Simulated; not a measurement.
# Li3TbBi2, a composed functional: a self-consistent calculation at fixed positions

Program: an electronic-structure code (development build), plane waves with its own PAW datasets. The cell is strained, with displaced atoms. It was generated, and needn't be a real material.

## Input

Lengths are in Å, energies in eV and positions fractional. Keys for the starting density, mixing and convergence are left out.

```yaml
crystal:
  lattice:
    - [4.579333, -0.124299, 0.0071]
    - [-2.397313, 4.024089, -0.106835]
    - [0.011241, -0.188812, 7.48892]
  atoms:
    - { symbol: Li, position: [0.333776, 0.668755, 0.645503], spin: 0.0 }
    - { symbol: Li, position: [0.673847, 0.335127, 0.353474], spin: 0.0 }
    - { symbol: Li, position: [0.988727, 0.995896, 0.499871], spin: 0.0 }
    - { symbol: Tb, position: [0.005658, 0.002355, 0.998209], spin: 6.0 }
    - { symbol: Bi, position: [0.337406, 0.667665, 0.252213], spin: 0.0 }
    - { symbol: Bi, position: [0.659862, 0.328697, 0.754749], spin: 0.0 }
kpoints:
  mp_grid: { grid: [5, 5, 3], shift: [0, 0, 0] }
magnetization:
  spin_polarized: true
scf:
  occupations: { method: fermi_dirac }
hamiltonian:
  pseudopotentials: { kind: paw }
  xc: { preset: r2scan0, exx: 0.33 }
basis:
  ecutwfc: 500
```

## Result

- Free energy: -35389.7665 eV per cell, -5898.2944 eV per atom (its zero depends on the PAW datasets)
- Energy extrapolated to zero smearing: -35389.7664 eV per cell
- Valence electrons: 58
- k-points at the start of the run: 38
- Spin: collinear
- Total spin moment of the cell: about 6.0 μB

Electrons near each atom are the smooth valence density's integral over a sphere (radii in Å: Li 1.40, Tb 1.40, Bi 1.40). The spheres may overlap, only waves up to 11 Å⁻¹ are summed, and the values aren't ionic charges. The spin moments are the program's own, from other spheres that don't overlap.

| Atom | Electrons | Spin moment, μB |
|---|---|---|
| Li 1 | 2.77 | -0.01 |
| Li 2 | 2.78 | -0.01 |
| Li 3 | 2.49 | -0.01 |
| Tb 4 | 16.50 | 6.09 |
| Bi 5 | 13.10 | -0.03 |
| Bi 6 | 13.11 | -0.03 |

Long-wave Fourier components of the smooth valence density, as its integral over the cell times exp(-iG·r), in electrons:

| h k l | d, Å | Re | Im |
|---|---|---|---|
| 0 0 1 | 7.481 | 11.4 | 0.17 |
| 1 -1 0 | 4.056 | 3.51 | -0.13 |
| 0 1 0 | 3.954 | 3.62 | -0.23 |
| 1 0 0 | 3.870 | 2.79 | -0.38 |
| 0 0 2 | 3.741 | -5.52 | 1.16 |
| 1 -1 1 | 3.607 | 26.1 | -0.62 |
| 0 1 -1 | 3.572 | -1.75 | -1.01 |
| 1 -1 -1 | 3.526 | -1.66 | -0.87 |
| 1 0 -1 | 3.472 | 24.6 | -0.21 |
| 0 1 1 | 3.424 | 24.8 | -0.25 |
| 1 0 1 | 3.404 | -0.97 | -0.32 |
| 0 1 -2 | 2.789 | 16.8 | 0.06 |
| 1 -1 2 | 2.788 | 23.2 | -0.24 |
| 1 0 -2 | 2.723 | 23.3 | -0.20 |

This state isn't known to be the ground state. A hybrid can settle in a wrong state on a partly filled d or f shell, so these values are doubtful.
